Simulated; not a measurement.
# ScSn2, r2SCAN: a self-consistent calculation at fixed positions

Program: an electronic-structure code (development build), plane waves with its own PAW datasets. The cell is a known structure type with other elements put in, at an estimated volume. It was generated, and needn't be a real material.

## Input

Lengths are in Å, energies in eV and positions fractional. Keys for the starting density, mixing and convergence are left out.

```yaml
crystal:
  lattice:
    - [4.077088, 0.0, 0.0]
    - [-2.038544, 3.530867, 0.0]
    - [0.0, 0.0, 4.318685]
  atoms:
    - { symbol: Sc, position: [0.0, 0.0, 0.0] }
    - { symbol: Sn, position: [0.3333, 0.6667, 0.5] }
    - { symbol: Sn, position: [0.6666, 0.3333, 0.5] }
kpoints:
  mp_grid: { grid: [5, 5, 4], shift: [0.0, 0.0, 0.0] }
magnetization:
  spin_polarized: false
scf:
  occupations: { method: fermi_dirac }
  lower_state_search: "off"
hamiltonian:
  pseudopotentials: { kind: paw }
  xc: r2scan
basis:
  ecutwfc: 500
```

## Result

- Free energy: -14214.3710 eV per cell, -4738.1237 eV per atom (its zero depends on the PAW datasets)
- Energy extrapolated to zero smearing: -14214.3409 eV per cell
- Valence electrons: 39
- k-points at the start of the run: 27
- Spin: not polarised

Electrons near each atom are the smooth valence density's integral over a sphere (radii in Å: Sc 1.40, Sn 1.40). The spheres may overlap, only waves up to 11 Å⁻¹ are summed, and the values aren't ionic charges.

| Atom | Electrons |
|---|---|
| Sc 1 | 9.49 |
| Sn 2 | 13.05 |
| Sn 3 | 13.05 |

Long-wave Fourier components of the smooth valence density, as the integral over the cell of the density times exp(-iG·r), in electrons:

| h k l | d, Å | Re | Im |
|---|---|---|---|
| 0 0 1 | 4.319 | -12.9 | 0.00 |
| 0 1 0 | 3.531 | -2.16 | 0.00 |
| 1 0 0 | 3.531 | -2.17 | 0.00 |
| 1 -1 0 | 3.531 | -2.17 | 0.00 |
| 0 1 1 | 2.733 | 13.3 | 0.00 |
| 0 1 -1 | 2.733 | 13.3 | 0.00 |
| 1 0 1 | 2.733 | 13.3 | 0.00 |
| 1 0 -1 | 2.733 | 13.3 | 0.00 |
| 1 -1 1 | 2.733 | 13.3 | 0.00 |
| 1 -1 -1 | 2.733 | 13.3 | 0.00 |
| 0 0 2 | 2.159 | 16.0 | 0.00 |
| 1 1 0 | 2.038 | 14.9 | 0.00 |
| 1 -2 0 | 2.038 | 14.9 | 0.00 |
| 2 -1 0 | 2.038 | 14.9 | 0.01 |

This state isn't known to be the ground state.
